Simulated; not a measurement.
# NaSn2As2Ga, r2SCAN: a self-consistent calculation at fixed positions

Program: an electronic-structure code (development build), plane waves with its own PAW datasets. The cell is a crystal's, with a point defect. It was generated, and needn't be a real material.

## Input

Lengths are in Å, energies in eV and positions fractional. Keys for the starting density, mixing and convergence are left out.

```yaml
crystal:
  lattice:
    - [4.02001, -0.05507, -0.018329]
    - [-2.057696, 3.649382, 0.05817]
    - [-2.067966, 1.364678, 9.393607]
  atoms:
    - { symbol: Na, position: [0.006893, 0.026406, 0.982442] }
    - { symbol: Sn, position: [0.201179, 0.771383, 0.603919] }
    - { symbol: Sn, position: [0.776693, 0.246586, 0.378138] }
    - { symbol: As, position: [0.479489, 0.622669, 0.251255] }
    - { symbol: As, position: [0.5908, 0.434137, 0.793739] }
    - { symbol: Ga, position: [0.517905, 0.555358, 0.488014] }
kpoints:
  mp_grid: { grid: [5, 5, 2], shift: [0.0, 0.5, 0.5] }
magnetization:
  spin_polarized: false
scf:
  occupations: { method: fermi_dirac }
  lower_state_search: "off"
hamiltonian:
  pseudopotentials: { kind: paw }
  xc: r2scan
basis:
  ecutwfc: 500
```

## Result

- Free energy: -27082.1049 eV per cell, -4513.6841 eV per atom (its zero depends on the PAW datasets)
- Energy extrapolated to zero smearing: -27082.0512 eV per cell
- Valence electrons: 80
- k-points at the start of the run: 25
- Spin: not polarised

Electrons near each atom are the smooth valence density's integral over a sphere (radii in Å: Na 1.40, Sn 1.40, As 1.40, Ga 1.40). The spheres may overlap, only waves up to 11 Å⁻¹ are summed, and the values aren't ionic charges.

| Atom | Electrons |
|---|---|
| Na 1 | 8.23 |
| Sn 2 | 12.42 |
| Sn 3 | 12.62 |
| As 4 | 14.40 |
| As 5 | 13.94 |
| Ga 6 | 12.84 |

Long-wave Fourier components of the smooth valence density, as its integral over the cell times exp(-iG·r), in electrons:

| h k l | d, Å | Re | Im |
|---|---|---|---|
| 0 0 1 | 9.365 | -19.8 | -1.59 |
| 0 0 2 | 4.683 | -1.65 | 10.5 |
| 0 1 0 | 3.578 | -19.2 | 5.46 |
| 1 -1 -1 | 3.535 | -9.16 | -2.41 |
| 0 1 1 | 3.529 | 12.8 | -6.07 |
| 1 0 0 | 3.451 | -18.6 | 5.63 |
| 1 -1 0 | 3.429 | 12.2 | 0.43 |
| 1 0 -1 | 3.369 | 6.44 | -3.46 |
| 1 -1 -2 | 3.198 | 2.98 | -3.75 |
| 0 1 -1 | 3.183 | 11.2 | -6.40 |
| 0 0 3 | 3.122 | -1.44 | 4.96 |
| 1 0 1 | 3.122 | 14.6 | 4.48 |
| 0 1 2 | 3.082 | 31.6 | -5.52 |
| 1 -1 1 | 2.976 | 29.9 | -1.80 |

This state isn't known to be the ground state.
